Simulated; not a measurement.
# Y2Er2, PBE +U: a self-consistent calculation at fixed positions

Program: an electronic-structure code (development build), plane waves with its own PAW datasets. The cell is a known structure type with other elements put in, at an estimated volume. It was generated, and needn't be a real material.

## Input

Lengths are in Å, energies in eV and positions fractional. Keys for the starting density, mixing and convergence are left out.

```yaml
crystal:
  lattice:
    - [2.97802288, 2.97802288, 5.95604577]
    - [-2.97802288, 2.97802288, 0.0]
    - [2.97802288, 2.97802288, 0.0]
  atoms:
    - { symbol: "Y", position: [0.0, 0.0, 0.0] }
    - { symbol: "Y", position: [0.5, 0.5, 0.0] }
    - { symbol: Er, position: [0.0, 0.5, 0.5] }
    - { symbol: Er, position: [0.5, 0.0, 0.5] }
kpoints:
  mp_grid: { grid: [3, 4, 5], shift: [0.5, 0.5, 0.0] }
magnetization:
  spin_polarized: true
scf:
  occupations: { method: fermi_dirac }
hamiltonian:
  pseudopotentials: { kind: paw }
  xc: pbe
  hubbard: { projectors: atomic, sites: [{ species: Er, l: f, u_eff: 3.09 }] }
basis:
  ecutwfc: 420
```

## Result

- Free energy: -31867.1296 eV per cell, -7966.7824 eV per atom (its zero depends on the PAW datasets)
- Energy extrapolated to zero smearing: -31867.0418 eV per cell
- Valence electrons: 66
- k-points at the start of the run: 16
- Spin: collinear
- Total spin moment of the cell: about 4.4 μB

Electrons near each atom are the smooth valence density's integral over a sphere (radii in Å: Y 1.40, Er 1.40). The spheres may overlap, only waves up to 11 Å⁻¹ are summed, and the values aren't ionic charges. The spin moments are the program's own, from other spheres that don't overlap.

| Atom | Electrons | Spin moment, μB |
|---|---|---|
| Y 1 | 9.13 | 0.01 |
| Y 2 | 9.13 | 0.01 |
| Er 3 | 20.28 | 2.18 |
| Er 4 | 20.28 | 2.18 |

Long-wave Fourier components of the smooth valence density, as its integral over the cell times exp(-iG·r), in electrons:

| h k l | d, Å | Re | Im |
|---|---|---|---|
| 0 0 1 | 3.439 | -19.4 | 0.00 |
| 2 0 1 | 3.439 | -19.4 | 0.00 |
| 1 1 0 | 3.439 | -19.4 | 0.00 |
| 1 -1 0 | 3.439 | -19.4 | 0.00 |
| 2 0 0 | 2.978 | 39.1 | 0.00 |
| 1 1 1 | 2.978 | 39.1 | 0.00 |
| 1 -1 1 | 2.978 | 39.1 | 0.00 |
| 1 1 -1 | 2.106 | 28.2 | 0.00 |
| 1 -1 -1 | 2.106 | 28.2 | 0.00 |
| 3 1 1 | 2.106 | 28.2 | 0.00 |
| 3 -1 1 | 2.106 | 28.2 | 0.00 |
| 2 0 2 | 2.106 | 28.2 | 0.00 |
| 0 2 0 | 2.106 | 28.2 | 0.00 |
| 2 0 -1 | 1.796 | -13.5 | 0.00 |

This state isn't known to be the ground state. An open f shell has many self-consistent states, and a run often ends in a higher one.
